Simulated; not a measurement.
# VRh2Sn, HSE06: a self-consistent calculation at fixed positions

Program: an electronic-structure code (development build), plane waves with its own PAW datasets. The cell is strained, with displaced atoms. It was generated, and needn't be a real material.

## Input

Lengths are in Å, energies in eV and positions fractional. Keys for the starting density, mixing and convergence are left out.

```yaml
crystal:
  lattice:
    - [-0.018271, 2.906223, 3.126868]
    - [3.220698, -0.060659, 3.169256]
    - [3.184971, 2.912884, -0.024933]
  atoms:
    - { symbol: V, position: [0.473331, 0.539099, 0.500361], spin: 2.0 }
    - { symbol: Rh, position: [0.255248, 0.21465, 0.249035], spin: 1.0 }
    - { symbol: Rh, position: [0.797163, 0.803677, 0.672133], spin: 1.0 }
    - { symbol: Sn, position: [0.984815, 0.011867, 0.024361] }
kpoints:
  mp_grid: { grid: [5, 5, 5], shift: [0, 0, 0] }
magnetization:
  spin_polarized: true
scf:
  occupations: { method: fermi_dirac, width: 0.0388 }
hamiltonian:
  pseudopotentials: { kind: paw }
  xc: hse06
basis:
  ecutwfc: 420
```

## Result

- Free energy: -21750.2620 eV per cell, -5437.5655 eV per atom (its zero depends on the PAW datasets)
- Energy extrapolated to zero smearing: -21750.2597 eV per cell
- Valence electrons: 61
- k-points at the start of the run: 63
- Spin: collinear
- Total spin moment of the cell: about 2.4 μB

Electrons near each atom are the smooth valence density's integral over a sphere (radii in Å: V 1.40, Rh 1.40, Sn 1.40). The spheres may overlap, only waves up to 11 Å⁻¹ are summed, and the values aren't ionic charges. The spin moments are the program's own, from other spheres that don't overlap.

| Atom | Electrons | Spin moment, μB |
|---|---|---|
| V 1 | 12.30 | 1.84 |
| Rh 2 | 16.63 | 0.10 |
| Rh 3 | 16.70 | 0.07 |
| Sn 4 | 12.76 | 0.00 |

Long-wave Fourier components of the smooth valence density, as its integral over the cell times exp(-iG·r), in electrons:

| h k l | d, Å | Re | Im |
|---|---|---|---|
| 0 1 0 | 3.631 | 7.15 | 1.20 |
| 0 0 1 | 3.576 | -5.83 | -2.85 |
| 1 0 0 | 3.564 | 3.29 | -1.21 |
| 1 1 1 | 3.534 | -4.19 | -0.58 |
| 0 1 1 | 3.212 | -5.44 | -8.48 |
| 1 1 0 | 3.160 | -2.91 | 4.07 |
| 1 0 1 | 2.939 | -4.88 | -0.87 |
| 1 2 1 | 2.258 | 26.4 | -3.78 |
| 1 0 -1 | 2.247 | 25.6 | -3.31 |
| 1 -1 0 | 2.187 | 26.5 | 1.90 |
| 0 1 -1 | 2.176 | 24.3 | -5.00 |
| 1 1 2 | 2.150 | 25.9 | 1.90 |
| 2 1 1 | 2.129 | 25.6 | -1.62 |
| 0 2 1 | 1.934 | -3.90 | 0.58 |

This state isn't known to be the ground state.
